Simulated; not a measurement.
# B3SbGa6, r2SCAN: a self-consistent calculation at fixed positions

Program: an electronic-structure code (development build), plane waves with its own PAW datasets. The cell is a known structure type with other elements put in, at an estimated volume. It was generated, and needn't be a real material.

## Input

Lengths are in Å, energies in eV and positions fractional. Keys for the starting density, mixing and convergence are left out.

```yaml
crystal:
  lattice:
    - [4.112186, 2.885349, 0.0]
    - [4.112186, -2.885349, 0.0]
    - [2.025258, 0.0, -7.243886]
  atoms:
    - { symbol: B, position: [0.709, 0.291, 0.5] }
    - { symbol: B, position: [0.308, 0.196, 0.306] }
    - { symbol: B, position: [0.804, 0.692, 0.694] }
    - { symbol: Sb, position: [0.0, 0.0, 0.0] }
    - { symbol: Ga, position: [0.395, 0.313, 0.451] }
    - { symbol: Ga, position: [0.687, 0.605, 0.549] }
    - { symbol: Ga, position: [0.498, 0.086, 0.124] }
    - { symbol: Ga, position: [0.914, 0.502, 0.876] }
    - { symbol: Ga, position: [0.793, 0.023, 0.684] }
    - { symbol: Ga, position: [0.977, 0.207, 0.316] }
kpoints:
  mp_grid: { grid: [4, 4, 3], shift: [0.5, 0.5, 0.5] }
magnetization:
  spin_polarized: false
scf:
  occupations: { method: fermi_dirac }
  lower_state_search: "off"
hamiltonian:
  pseudopotentials: { kind: paw }
  xc: r2scan
basis:
  ecutwfc: 500
```

## Result

- Free energy: -29685.5833 eV per cell, -2968.5583 eV per atom (its zero depends on the PAW datasets)
- Energy extrapolated to zero smearing: -29685.5414 eV per cell
- Valence electrons: 102
- k-points at the start of the run: 16
- Spin: not polarised

Electrons near each atom are the smooth valence density's integral over a sphere (radii in Å: B 1.15, Sb 1.40, Ga 1.40). The spheres may overlap, only waves up to 11 Å⁻¹ are summed, and the values aren't ionic charges.

| Atom | Electrons |
|---|---|
| B 1 | 4.67 |
| B 2 | 4.80 |
| B 3 | 4.80 |
| Sb 4 | 13.40 |
| Ga 5 | 13.30 |
| Ga 6 | 13.30 |
| Ga 7 | 12.78 |
| Ga 8 | 12.78 |
| Ga 9 | 13.19 |
| Ga 10 | 13.19 |

Long-wave Fourier components of the smooth valence density, as its integral over the cell times exp(-iG·r), in electrons:

| h k l | d, Å | Re | Im |
|---|---|---|---|
| 0 0 1 | 7.244 | -6.69 | 0.00 |
| 0 1 0 | 4.664 | 10.4 | -23.3 |
| 1 0 0 | 4.664 | 10.4 | 23.3 |
| 0 1 1 | 4.239 | -3.67 | -3.29 |
| 1 0 1 | 4.239 | -3.67 | 3.29 |
| 1 1 0 | 3.960 | -6.21 | 0.00 |
| 1 1 1 | 3.951 | -4.42 | 0.00 |
| 0 1 -1 | 3.666 | 35.6 | 14.9 |
| 1 0 -1 | 3.666 | 35.6 | -14.9 |
| 0 0 2 | 3.622 | 12.1 | 0.00 |
| 1 1 -1 | 3.138 | 2.29 | 0.00 |
| 1 1 2 | 3.124 | 16.2 | 0.00 |
| 0 1 2 | 3.110 | 3.13 | -16.3 |
| 1 0 2 | 3.110 | 3.13 | 16.3 |

This state isn't known to be the ground state.
